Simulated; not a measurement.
# Si2Pt2Th, a composed functional: a self-consistent calculation at fixed positions

Program: an electronic-structure code (development build), plane waves with its own PAW datasets. The cell is strained, with displaced atoms. It was generated, and needn't be a real material.

## Input

Lengths are in Å, energies in eV and positions fractional. Keys for the starting density, mixing and convergence are left out.

```yaml
crystal:
  lattice:
    - [0.024498, 4.140637, -0.094569]
    - [4.274836, 0.024498, -0.031398]
    - [2.185766, 2.191296, -5.194565]
  atoms:
    - { symbol: Si, position: [0.469892, 0.427978, 0.168921] }
    - { symbol: Si, position: [0.722696, 0.653194, 0.685035] }
    - { symbol: Pt, position: [0.810581, 0.284493, 0.498028] }
    - { symbol: Pt, position: [0.241429, 0.740807, 0.564683] }
    - { symbol: Th, position: [0.085293, 0.009456, 0.046605] }
kpoints:
  mp_grid: { grid: [5, 5, 4], shift: [0.0, 0.0, 0.0] }
magnetization:
  spin_polarized: false
scf:
  occupations: { method: tetrahedron }
  lower_state_search: "off"
hamiltonian:
  pseudopotentials: { kind: paw }
  xc: { exchange: { slater: 0.41, b88: 0.59 }, correlation: pbe }
basis:
  ecutwfc: 420
```

## Result

- Free energy: -39106.6059 eV per cell, -7821.3212 eV per atom (its zero depends on the PAW datasets)
- Valence electrons: 56
- k-points at the start of the run: 51
- Spin: not polarised

Electrons near each atom are the smooth valence density's integral over a sphere (radii in Å: Si 1.40, Pt 1.40, Th 1.40). The spheres may overlap, only waves up to 11 Å⁻¹ are summed, and the values aren't ionic charges.

| Atom | Electrons |
|---|---|
| Si 1 | 3.45 |
| Si 2 | 5.03 |
| Pt 3 | 17.24 |
| Pt 4 | 17.42 |
| Th 5 | 8.55 |

Long-wave Fourier components of the smooth valence density, as its integral over the cell times exp(-iG·r), in electrons:

| h k l | d, Å | Re | Im |
|---|---|---|---|
| 0 0 1 | 5.127 | -20.9 | 3.60 |
| 0 1 1 | 3.965 | 1.18 | -2.11 |
| 0 1 0 | 3.926 | -0.55 | 0.67 |
| 1 0 1 | 3.897 | 0.92 | -3.83 |
| 1 0 0 | 3.780 | 8.33 | -2.41 |
| 1 1 1 | 2.990 | -15.1 | 5.39 |
| 1 -1 0 | 2.956 | -16.2 | -0.68 |
| 1 0 2 | 2.694 | -1.22 | -0.31 |
| 0 1 2 | 2.688 | 7.89 | -3.62 |
| 0 1 -1 | 2.651 | 9.86 | 0.88 |
| 1 1 2 | 2.631 | 16.3 | -13.7 |
| 1 -1 1 | 2.586 | 19.7 | -6.79 |
| 1 0 -1 | 2.580 | -4.83 | -1.67 |
| 0 0 2 | 2.564 | 16.8 | -8.99 |

This state isn't known to be the ground state.
